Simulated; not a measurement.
# PbO3Fe, a composed functional: a self-consistent calculation at fixed positions

Program: an electronic-structure code (development build), plane waves with its own PAW datasets. The cell is a known structure type with other elements put in, at an estimated volume. It was generated, and needn't be a real material.

## Input

Lengths are in Å, energies in eV and positions fractional. Keys for the starting density, mixing and convergence are left out.

```yaml
crystal:
  lattice:
    - [2.910042, 2.9135, 0.0]
    - [2.910042, -2.9135, 0.0]
    - [0.0, 0.0, -4.084928]
  atoms:
    - { symbol: Pb, position: [0.0, 0.0, 0.0] }
    - { symbol: O, position: [0.482, 0.038, 0.5] }
    - { symbol: O, position: [0.962, 0.518, 0.5] }
    - { symbol: O, position: [0.48, 0.52, 0.0] }
    - { symbol: Fe, position: [0.469, 0.531, 0.5], spin: 4.0 }
kpoints:
  mp_grid: { grid: [3, 3, 3], shift: [0, 0, 0] }
magnetization:
  spin_polarized: true
scf:
  occupations: { method: fermi_dirac }
hamiltonian:
  pseudopotentials: { kind: paw }
  xc:
    exchange: pbe
    correlation: pbe
    exx: { coeff: 0.234, omega: 0.107 }
basis:
  ecutwfc: 420
```

## Result

The hybrid ran on the mesh above. Its free energy and density were then corrected to a 5×5×5 mesh, by adding the change that a PBE run showed between the two meshes.

- Free energy: -18087.6054 eV per cell, -3617.5211 eV per atom (its zero depends on the PAW datasets)
- Valence electrons: 48
- k-points at the start of the run: 8
- Spin: collinear
- Total spin moment of the cell: about 4.2 μB

Electrons near each atom are the smooth valence density's integral over a sphere (radii in Å: Pb 1.40, O 0.95, Fe 1.40). The spheres may overlap, only waves up to 11 Å⁻¹ are summed, and the values aren't ionic charges. The spin moments are the program's own, from other spheres that don't overlap.

| Atom | Electrons | Spin moment, μB |
|---|---|---|
| Pb 1 | 11.65 | 0.01 |
| O 2 | 5.57 | -0.01 |
| O 3 | 5.57 | -0.01 |
| O 4 | 5.58 | -0.01 |
| Fe 5 | 15.44 | 3.76 |

Long-wave Fourier components of the smooth valence density, as the integral over the cell of the density times exp(-iG·r), in electrons:

| h k l | d, Å | Re | Im |
|---|---|---|---|
| 0 1 0 | 4.118 | -8.22 | 2.46 |
| 1 0 0 | 4.118 | -8.22 | -2.46 |
| 0 0 1 | 4.085 | -8.38 | 0.00 |
| 1 -1 0 | 2.913 | 13.2 | 2.18 |
| 1 1 0 | 2.910 | 13.7 | 0.00 |
| 0 1 1 | 2.900 | 13.5 | -1.00 |
| 0 1 -1 | 2.900 | 13.5 | -1.00 |
| 1 0 1 | 2.900 | 13.5 | 1.00 |
| 1 0 -1 | 2.900 | 13.5 | 1.00 |
| 1 -1 1 | 2.372 | 7.31 | -0.16 |
| 1 -1 -1 | 2.372 | 7.31 | -0.16 |
| 1 1 1 | 2.370 | 7.10 | 0.00 |
| 1 1 -1 | 2.370 | 7.10 | 0.00 |
| 0 2 0 | 2.059 | 21.2 | -6.15 |

This state isn't known to be the ground state. The atoms' spin moments are those before the correction to the finer mesh. A hybrid can settle in a wrong state on a partly filled d or f shell, so these values are doubtful.
